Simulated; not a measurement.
# Sr2S4F2Bi2, r2SCAN: a self-consistent calculation at fixed positions

Program: an electronic-structure code (development build), plane waves with its own PAW datasets. The cell is a crystal's, with a point defect. It was generated, and needn't be a real material. It carries a charge of -2 e.

## Input

Lengths are in Å, energies in eV and positions fractional. Keys for the starting density, mixing and convergence are left out.

```yaml
crystal:
  lattice:
    - [4.232573, 0.149439, -0.101704]
    - [0.149439, 4.046935, -0.059222]
    - [-0.344433, -0.200562, 13.991678]
  atoms:
    - { symbol: Sr, position: [0.286735, 0.259905, 0.097807] }
    - { symbol: S, position: [0.754397, 0.698605, 0.896505] }
    - { symbol: F, position: [0.709295, 0.249126, 0.012185] }
    - { symbol: F, position: [0.226904, 0.723918, 0.003183] }
    - { symbol: Bi, position: [0.277347, 0.234171, 0.628363] }
    - { symbol: Bi, position: [0.777946, 0.766127, 0.367034] }
    - { symbol: Sr, position: [0.267345, 0.261565, 0.379484] }
    - { symbol: S, position: [0.783687, 0.717684, 0.60702] }
    - { symbol: S, position: [0.239294, 0.250833, 0.805197] }
    - { symbol: S, position: [0.70461, 0.714361, 0.192881] }
kpoints:
  mp_grid: { grid: [4, 5, 2], shift: [0.5, 0.5, 0.0] }
magnetization:
  spin_polarized: false
scf:
  occupations: { method: gaussian, width: 0.0291 }
  lower_state_search: "off"
hamiltonian:
  pseudopotentials: { kind: paw }
  xc: r2scan
total_charge: -2
basis:
  ecutwfc: 500
```

## Result

- Free energy: -37161.7254 eV per cell, -3716.1725 eV per atom (its zero depends on the PAW datasets)
- Energy extrapolated to zero smearing: -37161.7237 eV per cell
- Valence electrons: 90
- k-points at the start of the run: 20
- Spin: not polarised

Electrons near each atom are the smooth valence density's integral over a sphere (radii in Å: Sr 1.40, S 1.32, F 0.96, Bi 1.40). The spheres may overlap, only waves up to 11 Å⁻¹ are summed, and the values aren't ionic charges.

| Atom | Electrons |
|---|---|
| Sr 1 | 8.18 |
| S 2 | 4.85 |
| F 3 | 6.74 |
| F 4 | 6.72 |
| Bi 5 | 12.85 |
| Bi 6 | 13.37 |
| Sr 7 | 8.36 |
| S 8 | 5.27 |
| S 9 | 5.09 |
| S 10 | 5.46 |

Long-wave Fourier components of the smooth valence density, as the integral over the cell of the density times exp(-iG·r), in electrons:

| h k l | d, Å | Re | Im |
|---|---|---|---|
| 0 0 1 | 13.976 | -0.87 | -5.83 |
| 0 0 2 | 6.988 | 9.55 | -0.79 |
| 0 0 3 | 4.659 | 25.5 | -5.66 |
| 1 0 0 | 4.221 | -2.75 | -4.45 |
| 1 0 -1 | 4.094 | -12.2 | -1.10 |
| 0 1 0 | 4.038 | -2.61 | -4.65 |
| 1 0 1 | 3.989 | 7.56 | 0.24 |
| 0 1 -1 | 3.907 | -12.1 | -0.76 |
| 0 1 1 | 3.852 | 6.16 | -0.49 |
| 1 0 -2 | 3.691 | 12.8 | -5.53 |
| 1 0 2 | 3.540 | -13.3 | 2.93 |
| 0 1 -2 | 3.537 | 13.2 | -1.38 |
| 0 0 4 | 3.494 | -21.3 | -6.06 |
| 0 1 2 | 3.457 | -15.1 | -1.01 |

This state isn't known to be the ground state.
